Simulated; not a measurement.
# As2Ag2Mg2, PBEsol: a self-consistent calculation at fixed positions

Program: an electronic-structure code (development build), plane waves with its own PAW datasets. The cell is a known structure type with other elements put in, at an estimated volume. It was generated, and needn't be a real material. It carries a charge of -1 e.

## Input

Lengths are in Å, energies in eV and positions fractional. Keys for the starting density, mixing and convergence are left out.

```yaml
crystal:
  lattice:
    - [4.163172, 0.0, 0.0]
    - [-2.081586, 3.605417, 0.0]
    - [0.0, 0.0, 8.028524]
  atoms:
    - { symbol: As, position: [0.3333, 0.6667, 0.25], spin: 0.1667 }
    - { symbol: As, position: [0.6666, 0.3333, 0.75], spin: 0.1667 }
    - { symbol: Ag, position: [0.3333, 0.6667, 0.75], spin: 0.1667 }
    - { symbol: Ag, position: [0.6666, 0.3333, 0.25], spin: 0.1667 }
    - { symbol: Mg, position: [0.0, 0.0, 0.0], spin: 0.1667 }
    - { symbol: Mg, position: [0.0, 0.0, 0.5], spin: 0.1667 }
kpoints:
  mp_grid: { grid: [5, 5, 3], shift: [0.0, 0.0, 0.5] }
magnetization:
  spin_polarized: true
scf:
  occupations: { method: fermi_dirac, width: 0.027 }
hamiltonian:
  pseudopotentials: { kind: paw }
  xc: pbesol
basis:
  ecutwfc: 420
total_charge: -1.0
```

## Result

- Free energy: -28483.4819 eV per cell, -4747.2470 eV per atom (its zero depends on the PAW datasets)
- Energy extrapolated to zero smearing: -28483.4781 eV per cell
- Valence electrons: 89
- k-points at the start of the run: 18
- Spin: collinear, with every site's spin moment under 0.01 μB

Electrons near each atom are the smooth valence density's integral over a sphere (radii in Å: As 1.40, Ag 1.40, Mg 1.40). The spheres may overlap, only waves up to 11 Å⁻¹ are summed, and the values aren't ionic charges.

| Atom | Electrons |
|---|---|
| As 1 | 14.43 |
| As 2 | 14.43 |
| Ag 3 | 18.49 |
| Ag 4 | 18.49 |
| Mg 5 | 8.83 |
| Mg 6 | 8.83 |

Long-wave Fourier components of the smooth valence density, as the integral over the cell of the density times exp(-iG·r), in electrons:

| h k l | d, Å | Re | Im |
|---|---|---|---|
| 0 0 2 | 4.014 | -37.5 | 0.00 |
| 0 1 0 | 3.605 | -10.3 | 0.00 |
| 1 0 0 | 3.605 | -10.3 | -0.01 |
| 1 -1 0 | 3.605 | -10.3 | -0.01 |
| 0 1 1 | 3.289 | -4.74 | 0.00 |
| 0 1 -1 | 3.289 | 4.74 | 0.00 |
| 1 0 1 | 3.289 | 4.74 | 0.00 |
| 1 0 -1 | 3.289 | -4.74 | 0.00 |
| 1 -1 1 | 3.289 | -4.74 | 0.00 |
| 1 -1 -1 | 3.289 | 4.74 | 0.00 |
| 0 1 2 | 2.682 | 34.1 | 0.00 |
| 0 1 -2 | 2.682 | 34.1 | 0.00 |
| 1 0 2 | 2.682 | 34.1 | 0.01 |
| 1 0 -2 | 2.682 | 34.1 | 0.01 |

This state isn't known to be the ground state.
